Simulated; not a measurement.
# HoCo3Ni2, a composed functional: a self-consistent calculation at fixed positions

Program: an electronic-structure code (development build), plane waves with its own PAW datasets. The cell is a known structure type with other elements put in, at an estimated volume. It was generated, and needn't be a real material.

## Input

Lengths are in Å, energies in eV and positions fractional. Keys for the starting density, mixing and convergence are left out.

```yaml
crystal:
  lattice:
    - [5.180638, 0.0, 0.0]
    - [-2.590319, 4.486568, 0.0]
    - [0.0, 0.0, 3.120978]
  atoms:
    - { symbol: Ho, position: [0.0, 0.0, 0.0] }
    - { symbol: Co, position: [0.5, 0.0, 0.5] }
    - { symbol: Co, position: [0.5, 0.5, 0.5] }
    - { symbol: Co, position: [0.0, 0.5, 0.5] }
    - { symbol: Ni, position: [0.3333, 0.6667, 0.0] }
    - { symbol: Ni, position: [0.6666, 0.3333, 0.0] }
kpoints:
  mp_grid: { grid: [4, 4, 6], shift: [0.0, 0.0, 0.5] }
magnetization:
  spin_polarized: false
scf:
  occupations: { method: cold, width: 0.0186 }
  lower_state_search: "off"
hamiltonian:
  pseudopotentials: { kind: paw }
  xc:
    exchange: { pbe: { weight: 1.0, kappa: 0.836, mu: 0.2703 } }
    correlation: lyp
basis:
  ecutwfc: 420
```

## Result

- Free energy: -38526.2699 eV per cell, -6421.0450 eV per atom (its zero depends on the PAW datasets)
- Energy extrapolated to zero smearing: -38526.2696 eV per cell
- Valence electrons: 108
- k-points at the start of the run: 21
- Spin: not polarised

Electrons near each atom are the smooth valence density's integral over a sphere (radii in Å: Ho 1.40, Co 1.39, Ni 1.38). The spheres may overlap, only waves up to 11 Å⁻¹ are summed, and the values aren't ionic charges.

| Atom | Electrons |
|---|---|
| Ho 1 | 19.20 |
| Co 2 | 17.53 |
| Co 3 | 17.54 |
| Co 4 | 17.54 |
| Ni 5 | 18.79 |
| Ni 6 | 18.79 |

Long-wave Fourier components of the smooth valence density, as its integral over the cell times exp(-iG·r), in electrons:

| h k l | d, Å | Re | Im |
|---|---|---|---|
| 0 1 0 | 4.487 | -13.6 | 0.00 |
| 1 0 0 | 4.487 | -13.6 | 0.00 |
| 1 -1 0 | 4.487 | -13.6 | 0.00 |
| 0 0 1 | 3.121 | 3.05 | 0.00 |
| 1 1 0 | 2.590 | 25.6 | 0.01 |
| 1 -2 0 | 2.590 | 25.6 | 0.01 |
| 2 -1 0 | 2.590 | 25.6 | 0.02 |
| 0 1 1 | 2.562 | 11.1 | 0.00 |
| 0 1 -1 | 2.562 | 11.1 | 0.00 |
| 1 0 1 | 2.562 | 11.1 | 0.00 |
| 1 0 -1 | 2.562 | 11.1 | 0.00 |
| 1 -1 1 | 2.562 | 11.1 | 0.00 |
| 1 -1 -1 | 2.562 | 11.1 | 0.00 |
| 0 2 0 | 2.243 | 30.7 | 0.00 |

A later search on this cell and these settings reached a state 11 meV per atom lower, so the state above isn't the ground state.
